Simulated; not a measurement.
# HGeSrGa, r2SCAN: a self-consistent calculation at fixed positions

Program: an electronic-structure code (development build), plane waves with its own PAW datasets. The cell is strained, with displaced atoms. It was generated, and needn't be a real material.

## Input

Lengths are in Å, energies in eV and positions fractional. Keys for the starting density, mixing and convergence are left out.

```yaml
crystal:
  lattice:
    - [2.284396, 3.703489, 0.161123]
    - [-2.091293, 3.592001, 0.175814]
    - [-0.017354, 0.229797, 5.123683]
  atoms:
    - { symbol: H, position: [0.675166, 0.667876, 0.90951] }
    - { symbol: Ge, position: [0.33148, 0.337115, 0.433556] }
    - { symbol: Sr, position: [0.995396, 0.010357, 0.999592] }
    - { symbol: Ga, position: [0.652436, 0.673804, 0.569888] }
kpoints:
  mp_grid: { grid: [5, 5, 4], shift: [0.0, 0.5, 0.0] }
magnetization:
  spin_polarized: false
scf:
  occupations: { method: gaussian, width: 0.0761 }
  lower_state_search: "off"
hamiltonian:
  pseudopotentials: { kind: paw }
  xc: r2scan
basis:
  ecutwfc: 500
```

## Result

- Free energy: -11666.4229 eV per cell, -2916.6057 eV per atom (its zero depends on the PAW datasets)
- Energy extrapolated to zero smearing: -11666.4229 eV per cell
- Valence electrons: 38
- k-points at the start of the run: 51
- Spin: not polarised

Electrons near each atom are the smooth valence density's integral over a sphere (radii in Å: H 0.66, Ge 1.40, Sr 1.40, Ga 1.40). The spheres may overlap, only waves up to 11 Å⁻¹ are summed, and the values aren't ionic charges.

| Atom | Electrons |
|---|---|
| H 1 | 0.68 |
| Ge 2 | 13.00 |
| Sr 3 | 8.00 |
| Ga 4 | 12.15 |

Long-wave Fourier components of the smooth valence density, as the integral over the cell of the density times exp(-iG·r), in electrons:

| h k l | d, Å | Re | Im |
|---|---|---|---|
| 0 0 1 | 5.107 | -13.3 | 0.34 |
| 1 0 0 | 3.835 | -5.83 | -0.38 |
| 0 1 0 | 3.662 | -5.06 | -0.02 |
| 1 1 0 | 3.633 | -4.73 | -0.33 |
| 1 0 1 | 3.126 | 6.69 | 1.31 |
| 1 1 1 | 3.097 | 20.1 | -1.20 |
| 0 1 1 | 3.056 | 5.65 | 0.64 |
| 1 0 -1 | 3.011 | 20.4 | 2.12 |
| 0 1 -1 | 2.902 | 19.3 | 0.37 |
| 1 1 -1 | 2.841 | 4.83 | -0.97 |
| 0 0 2 | 2.554 | 15.1 | 0.68 |
| 1 -1 0 | 2.186 | 18.5 | 1.50 |
| 1 1 2 | 2.185 | -11.6 | -0.48 |
| 2 1 0 | 2.167 | 18.3 | 0.89 |

This state isn't known to be the ground state.
